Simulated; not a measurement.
# Ca3Mg8, a composed functional: a self-consistent calculation at fixed positions

Program: an electronic-structure code (development build), plane waves with its own PAW datasets. The cell is a crystal's, with a point defect. It was generated, and needn't be a real material.

## Input

Lengths are in Å, energies in eV and positions fractional. Keys for the starting density, mixing and convergence are left out.

```yaml
crystal:
  lattice:
    - [2.981647, 5.254187, -0.03437]
    - [-3.324445, 5.452101, -0.172789]
    - [0.224549, -0.194025, 9.769632]
  atoms:
    - { symbol: Ca, position: [0.334611, 0.340917, 0.04647] }
    - { symbol: Ca, position: [0.683423, 0.659405, 0.563198] }
    - { symbol: Ca, position: [0.41499, 0.272428, 0.440575] }
    - { symbol: Mg, position: [0.977923, 0.967834, 0.97857] }
    - { symbol: Mg, position: [0.996311, 0.989951, 0.486846] }
    - { symbol: Mg, position: [0.851507, 0.848999, 0.260035] }
    - { symbol: Mg, position: [0.172008, 0.717688, 0.738892] }
    - { symbol: Mg, position: [0.320733, 0.830638, 0.249799] }
    - { symbol: Mg, position: [0.08397, 0.221796, 0.777919] }
    - { symbol: Mg, position: [0.835157, 0.316122, 0.231195] }
    - { symbol: Mg, position: [0.668482, 0.17215, 0.721087] }
kpoints:
  mp_grid: { grid: [4, 3, 2], shift: [0.0, 0.0, 0.0] }
magnetization:
  spin_polarized: false
scf:
  occupations: { method: fermi_dirac }
  lower_state_search: "off"
hamiltonian:
  pseudopotentials: { kind: paw }
  xc: { exchange: { b88: 0.28, slater: 0.72 }, correlation: vwn5 }
basis:
  ecutwfc: 420
```

## Result

- Free energy: -20671.9534 eV per cell, -1879.2685 eV per atom (its zero depends on the PAW datasets)
- Energy extrapolated to zero smearing: -20671.8177 eV per cell
- Valence electrons: 110
- k-points at the start of the run: 14
- Spin: not polarised

Electrons near each atom are the smooth valence density's integral over a sphere (radii in Å: Ca 1.40, Mg 1.40). The spheres may overlap, only waves up to 11 Å⁻¹ are summed, and the values aren't ionic charges.

| Atom | Electrons |
|---|---|
| Ca 1 | 8.35 |
| Ca 2 | 8.38 |
| Ca 3 | 8.43 |
| Mg 4 | 8.93 |
| Mg 5 | 9.01 |
| Mg 6 | 8.97 |
| Mg 7 | 8.92 |
| Mg 8 | 8.89 |
| Mg 9 | 8.89 |
| Mg 10 | 8.88 |
| Mg 11 | 8.97 |

Long-wave Fourier components of the smooth valence density, as its integral over the cell times exp(-iG·r), in electrons:

| h k l | d, Å | Re | Im |
|---|---|---|---|
| 0 0 1 | 9.757 | -8.56 | -2.21 |
| 0 1 0 | 5.575 | 17.4 | -6.63 |
| 1 1 0 | 5.342 | 21.9 | 10.3 |
| 1 0 0 | 5.280 | 16.5 | 0.04 |
| 0 1 -1 | 4.965 | -7.16 | -4.27 |
| 0 0 2 | 4.879 | -15.7 | -2.92 |
| 1 1 -1 | 4.761 | 5.30 | 1.63 |
| 0 1 1 | 4.725 | 6.16 | -7.29 |
| 1 0 1 | 4.679 | 11.6 | -4.96 |
| 1 1 1 | 4.614 | -2.01 | 4.92 |
| 1 0 -1 | 4.610 | 2.24 | -13.0 |
| 0 1 -2 | 3.781 | -3.04 | -11.4 |
| 1 1 -2 | 3.671 | -3.58 | 8.39 |
| 1 0 2 | 3.616 | 1.46 | 2.83 |

This state isn't known to be the ground state.
